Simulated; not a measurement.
# Ga4O6, HSE06: a self-consistent calculation at fixed positions

Program: an electronic-structure code (development build), plane waves with its own PAW datasets. The cell matches entry 2300735 of the Crystallography Open Database, at 0.974 times its volume per atom.

## Input

Lengths are in Å, energies in eV and positions fractional. Keys for the starting density, mixing and convergence are left out.

```yaml
crystal:
  lattice:
    - [2.478213, 4.292381, 0.0]
    - [-2.478213, 4.292381, 0.0]
    - [0.0, -2.861584, 4.461582]
  atoms:
    - { symbol: Ga, position: [0.35596, 0.35596, 0.06788] }
    - { symbol: Ga, position: [0.14404, 0.14404, 0.43212] }
    - { symbol: Ga, position: [0.64404, 0.64404, 0.93212] }
    - { symbol: Ga, position: [0.85596, 0.85596, 0.56788] }
    - { symbol: O, position: [0.5526, 0.9474, 0.75] }
    - { symbol: O, position: [0.25, 0.5526, 0.75] }
    - { symbol: O, position: [0.9474, 0.25, 0.75] }
    - { symbol: O, position: [0.4474, 0.0526, 0.25] }
    - { symbol: O, position: [0.75, 0.4474, 0.25] }
    - { symbol: O, position: [0.0526, 0.75, 0.25] }
kpoints:
  mp_grid: { grid: [3, 3, 2], shift: [0, 0, 0] }
magnetization:
  spin_polarized: false
scf:
  occupations: { method: gaussian, width: 0.065 }
hamiltonian:
  pseudopotentials: { kind: paw }
  xc: hse06
basis:
  ecutwfc: 420
```

## Result

The hybrid ran on the mesh above. Its free energy and density were then corrected to a 5×5×4 mesh, by adding the change that a PBE run showed between the two meshes.

- Free energy: -18541.1492 eV per cell, -1854.1149 eV per atom (its zero depends on the PAW datasets)
- Valence electrons: 88
- k-points at the start of the run: 8
- Spin: not polarised

Electrons near each atom are the smooth valence density's integral over a sphere (radii in Å: Ga 1.40, O 0.95). The spheres may overlap, only waves up to 11 Å⁻¹ are summed, and the values aren't ionic charges.

| Atom | Electrons |
|---|---|
| Ga 1 | 12.94 |
| Ga 2 | 12.94 |
| Ga 3 | 12.94 |
| Ga 4 | 12.94 |
| O 5 | 5.84 |
| O 6 | 5.84 |
| O 7 | 5.84 |
| O 8 | 5.84 |
| O 9 | 5.84 |
| O 10 | 5.84 |

Long-wave Fourier components of the smooth valence density, as its integral over the cell times exp(-iG·r), in electrons:

| h k l | d, Å | Re | Im |
|---|---|---|---|
| 1 1 0 | 3.613 | -12.8 | 0.00 |
| 0 1 -1 | 3.613 | -12.8 | 0.00 |
| 1 0 -1 | 3.613 | -12.8 | 0.00 |
| 0 1 1 | 2.639 | -26.8 | 0.00 |
| 1 0 1 | 2.639 | -26.8 | 0.00 |
| 1 1 -2 | 2.639 | -26.8 | 0.00 |
| 1 2 -1 | 2.478 | 21.1 | 0.00 |
| 1 -1 0 | 2.478 | 21.1 | 0.00 |
| 2 1 -1 | 2.478 | 21.1 | 0.00 |
| 0 0 2 | 2.231 | -1.09 | 0.00 |
| 1 2 -2 | 2.166 | 17.1 | 0.00 |
| 1 -1 1 | 2.166 | -17.1 | 0.00 |
| 1 -1 -1 | 2.166 | 17.1 | 0.00 |
| 2 1 -2 | 2.166 | -17.1 | 0.00 |

This state isn't known to be the ground state.
